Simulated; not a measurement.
# Mn2TmGe2, PBE: a self-consistent calculation at fixed positions

Program: an electronic-structure code (development build), plane waves with its own PAW datasets. The cell is a known structure type with other elements put in, at an estimated volume. It was generated, and needn't be a real material.

## Input

Lengths are in Å, energies in eV and positions fractional. Keys for the starting density, mixing and convergence are left out.

```yaml
crystal:
  lattice:
    - [0.0, 4.06089035, 0.0]
    - [4.06089035, 0.0, 0.0]
    - [2.03044467, 2.03044467, -5.25394817]
  atoms:
    - { symbol: Mn, position: [0.3823, 0.3823, 0.2354], spin: 4.5 }
    - { symbol: Mn, position: [0.6177, 0.6177, 0.7646], spin: 4.5 }
    - { symbol: Tm, position: [0.0, 0.0, 0.0], spin: 2.0 }
    - { symbol: Ge, position: [0.75, 0.25, 0.5], spin: 0.0 }
    - { symbol: Ge, position: [0.25, 0.75, 0.5], spin: 0.0 }
kpoints:
  mp_grid: { grid: [5, 5, 4], shift: [0.5, 0.5, 0.0] }
magnetization:
  spin_polarized: true
scf:
  occupations: { method: fermi_dirac }
hamiltonian:
  pseudopotentials: { kind: paw }
  xc: pbe
basis:
  ecutwfc: 420
```

## Result

- Free energy: -29299.7079 eV per cell, -5859.9416 eV per atom (its zero depends on the PAW datasets)
- Energy extrapolated to zero smearing: -29299.5450 eV per cell
- Valence electrons: 81
- k-points at the start of the run: 51 (the crystal's symmetry wasn't imposed)
- Spin: collinear
- Total spin moment of the cell: about 1.3 μB

Electrons near each atom are the smooth valence density's integral over a sphere (radii in Å: Mn 1.40, Tm 1.40, Ge 1.40). The spheres may overlap, only waves up to 11 Å⁻¹ are summed, and the values aren't ionic charges. The spin moments are the program's own, from other spheres that don't overlap.

| Atom | Electrons | Spin moment, μB |
|---|---|---|
| Mn 1 | 14.73 | 2.54 |
| Mn 2 | 14.73 | -2.58 |
| Tm 3 | 20.82 | 1.35 |
| Ge 4 | 13.19 | 0.00 |
| Ge 5 | 13.20 | 0.00 |

Long-wave Fourier components of the smooth valence density, as its integral over the cell times exp(-iG·r), in electrons:

| h k l | d, Å | Re | Im |
|---|---|---|---|
| 0 0 1 | 5.254 | -2.05 | 0.00 |
| 0 1 0 | 3.788 | 0.26 | 0.00 |
| 1 0 0 | 3.788 | 0.26 | 0.00 |
| 0 1 1 | 3.788 | 0.26 | 0.00 |
| 1 0 1 | 3.788 | 0.26 | 0.00 |
| 1 -1 0 | 2.872 | 16.6 | 0.00 |
| 1 1 1 | 2.872 | 16.6 | 0.00 |
| 0 1 -1 | 2.652 | 26.2 | 0.00 |
| 1 0 -1 | 2.652 | 26.2 | 0.00 |
| 0 1 2 | 2.652 | 26.2 | 0.00 |
| 1 0 2 | 2.652 | 26.2 | 0.00 |
| 0 0 2 | 2.627 | 13.7 | -0.01 |
| 1 1 0 | 2.520 | 33.1 | 0.00 |
| 1 -1 1 | 2.520 | 33.1 | 0.00 |

This state isn't known to be the ground state. An open f shell has many self-consistent states, and a run often ends in a higher one.
